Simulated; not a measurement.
# TlClO4, a composed functional: a self-consistent calculation at fixed positions

Program: an electronic-structure code (development build), plane waves with its own PAW datasets. The cell matches entry 1010570 of the Crystallography Open Database, at 0.974 times its volume per atom.

## Input

Lengths are in Å, energies in eV and positions fractional. Keys for the starting density, mixing and convergence are left out.

```yaml
crystal:
  lattice:
    - [0.0, 3.771993, 3.771993]
    - [3.771993, 0.0, 3.771993]
    - [3.771993, 3.771993, 0.0]
  atoms:
    - { symbol: Tl, position: [0.5, 0.5, 0.5] }
    - { symbol: Cl, position: [0.0, 0.0, 0.0] }
    - { symbol: O, position: [0.127, 0.127, 0.127] }
    - { symbol: O, position: [0.619, 0.127, 0.127] }
    - { symbol: O, position: [0.127, 0.127, 0.619] }
    - { symbol: O, position: [0.127, 0.619, 0.127] }
kpoints:
  mp_grid: { grid: [3, 3, 3], shift: [0, 0, 0] }
magnetization:
  spin_polarized: false
scf:
  occupations: { method: cold, width: 0.0738 }
hamiltonian:
  pseudopotentials: { kind: paw }
  xc:
    exchange: pbe
    correlation: pbe
    exx: { coeff: 0.438, omega: 0.272 }
basis:
  ecutwfc: 420
```

## Result

The hybrid ran on the mesh above. Its free energy and density were then corrected to a 4×4×4 mesh, by adding the change that a PBE run showed between the two meshes.

- Free energy: -14785.9076 eV per cell, -2464.3179 eV per atom (its zero depends on the PAW datasets)
- Valence electrons: 44
- k-points at the start of the run: 4
- Spin: not polarised

Electrons near each atom are the smooth valence density's integral over a sphere (radii in Å: Tl 1.40, Cl 1.28, O 0.95). The spheres may overlap, only waves up to 11 Å⁻¹ are summed, and the values aren't ionic charges.

| Atom | Electrons |
|---|---|
| Tl 1 | 11.08 |
| Cl 2 | 7.67 |
| O 3 | 5.60 |
| O 4 | 5.60 |
| O 5 | 5.60 |
| O 6 | 5.60 |

Long-wave Fourier components of the smooth valence density, as its integral over the cell times exp(-iG·r), in electrons:

| h k l | d, Å | Re | Im |
|---|---|---|---|
| 0 0 1 | 4.356 | 2.30 | -7.66 |
| 0 1 0 | 4.356 | 2.30 | -7.66 |
| 1 0 0 | 4.356 | 2.30 | -7.66 |
| 1 1 1 | 4.356 | 2.30 | 7.66 |
| 0 1 1 | 3.772 | 12.0 | 0.00 |
| 1 0 1 | 3.772 | 12.0 | 0.00 |
| 1 1 0 | 3.772 | 12.0 | 0.00 |
| 0 1 -1 | 2.667 | 8.33 | 0.00 |
| 1 0 -1 | 2.667 | 8.33 | 0.00 |
| 1 1 2 | 2.667 | 8.33 | 0.00 |
| 1 2 1 | 2.667 | 8.33 | 0.00 |
| 1 -1 0 | 2.667 | 8.33 | 0.00 |
| 2 1 1 | 2.667 | 8.33 | 0.00 |
| 0 1 2 | 2.275 | -8.11 | -4.99 |

This state isn't known to be the ground state.
